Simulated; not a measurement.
# Br2Cu2N2, a composed functional: a self-consistent calculation at fixed positions

Program: an electronic-structure code (development build), plane waves with its own PAW datasets. The cell is a known structure type with other elements put in, at an estimated volume. It was generated, and needn't be a real material.

## Input

Lengths are in Å, energies in eV and positions fractional. Keys for the starting density, mixing and convergence are left out.

```yaml
crystal:
  lattice:
    - [3.787387, 0.0, 0.0]
    - [0.0, 3.787387, 0.0]
    - [0.0, 0.0, 6.483008]
  atoms:
    - { symbol: Br, position: [0.0, 0.5, 0.66] }
    - { symbol: Br, position: [0.5, 0.0, 0.34] }
    - { symbol: Cu, position: [0.0, 0.5, 0.16] }
    - { symbol: Cu, position: [0.5, 0.0, 0.84] }
    - { symbol: "N", position: [0.0, 0.0, 0.0] }
    - { symbol: "N", position: [0.5, 0.5, 0.0] }
kpoints:
  mp_grid: { grid: [5, 5, 3], shift: [0.0, 0.0, 0.5] }
magnetization:
  spin_polarized: false
scf:
  occupations: { method: fermi_dirac, width: 0.0381 }
  lower_state_search: "off"
hamiltonian:
  pseudopotentials: { kind: paw }
  xc: { exchange: r2scan, correlation: pbesol }
basis:
  ecutwfc: 500
```

## Result

- Free energy: -19634.4159 eV per cell, -3272.4026 eV per atom (its zero depends on the PAW datasets)
- Energy extrapolated to zero smearing: -19634.3993 eV per cell
- Valence electrons: 62
- k-points at the start of the run: 12
- Spin: not polarised

Electrons near each atom are the smooth valence density's integral over a sphere (radii in Å: Br 1.40, Cu 1.40, N 1.02). The spheres may overlap, only waves up to 11 Å⁻¹ are summed, and the values aren't ionic charges.

| Atom | Electrons |
|---|---|
| Br 1 | 5.99 |
| Br 2 | 5.99 |
| Cu 3 | 18.33 |
| Cu 4 | 18.33 |
| N 5 | 4.49 |
| N 6 | 4.49 |

Long-wave Fourier components of the smooth valence density, as its integral over the cell times exp(-iG·r), in electrons:

| h k l | d, Å | Re | Im |
|---|---|---|---|
| 0 0 1 | 6.483 | 21.9 | 0.00 |
| 0 1 1 | 3.270 | 0.00 | 19.7 |
| 0 1 -1 | 3.270 | 0.00 | -19.7 |
| 1 0 1 | 3.270 | 0.00 | -19.7 |
| 1 0 -1 | 3.270 | 0.00 | 19.7 |
| 0 0 2 | 3.241 | -8.33 | 0.00 |
| 1 1 0 | 2.678 | -25.9 | 0.00 |
| 1 -1 0 | 2.678 | -25.9 | 0.00 |
| 1 1 1 | 2.475 | -6.80 | 0.00 |
| 1 1 -1 | 2.475 | -6.80 | 0.00 |
| 1 -1 1 | 2.475 | -6.80 | 0.00 |
| 1 -1 -1 | 2.475 | -6.80 | 0.00 |
| 0 1 2 | 2.463 | 0.00 | 27.0 |
| 0 1 -2 | 2.463 | 0.00 | -27.0 |

This state isn't known to be the ground state.
